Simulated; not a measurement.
# PtSi, PBE: a self-consistent calculation at fixed positions

Program: an electronic-structure code (development build), plane waves with its own PAW datasets. The system is an isolated atom, molecule or cluster in a periodic box.

## Input

Lengths are in Å, energies in eV and positions fractional. Keys for the starting density, mixing and convergence are left out.

```yaml
crystal:
  lattice:
    - [10.540133, 0.0, 0.0]
    - [0.0, 8.853328, 0.0]
    - [0.0, 0.0, 8.108599]
  atoms:
    - { symbol: Pt, position: [0.765259, 0.555051, 0.073249] }
    - { symbol: Si, position: [0.927678, 0.322955, 0.080618] }
kpoints:
  mp_grid: { grid: [1, 1, 1], shift: [0.0, 0.0, 0.0] }
magnetization:
  spin_polarized: false
scf:
  occupations: { method: fermi_dirac }
  lower_state_search: "off"
hamiltonian:
  pseudopotentials: { kind: paw }
  xc: pbe
basis:
  ecutwfc: 420
```

## Result

- Free energy: -13152.5366 eV per cell, -6576.2683 eV per atom (its zero depends on the PAW datasets)
- Energy extrapolated to zero smearing: -13152.4871 eV per cell
- Valence electrons: 22
- k-points at the start of the run: 1
- Spin: not polarised

Electrons near each atom are the smooth valence density's integral over a sphere (radii in Å: Pt 1.40, Si 1.40). The spheres may overlap, only waves up to 11 Å⁻¹ are summed, and the values aren't ionic charges.

| Atom | Electrons |
|---|---|
| Pt 1 | 16.58 |
| Si 2 | 2.55 |

Long-wave Fourier components of the smooth valence density, as its integral over the cell times exp(-iG·r), in electrons:

| h k l | d, Å | Re | Im |
|---|---|---|---|
| 1 0 0 | 10.540 | 4.75 | 18.8 |
| 0 1 0 | 8.853 | -17.6 | 2.84 |
| 0 0 1 | 8.109 | 17.8 | -8.98 |
| 1 1 0 | 6.779 | -6.93 | -17.6 |
| 1 -1 0 | 6.779 | 1.63 | -14.3 |
| 1 0 1 | 6.427 | 11.3 | 13.4 |
| 1 0 -1 | 6.427 | -4.04 | 17.3 |
| 0 1 1 | 5.980 | -13.2 | 9.79 |
| 0 1 -1 | 5.980 | -15.5 | -4.58 |
| 2 0 0 | 5.270 | -13.4 | 4.94 |
| 1 1 1 | 5.201 | -13.0 | -11.5 |
| 1 1 -1 | 5.201 | 1.48 | -17.2 |
| 1 -1 1 | 5.201 | -4.30 | -12.7 |
| 1 -1 -1 | 5.201 | 7.43 | -11.3 |

This state isn't known to be the ground state.
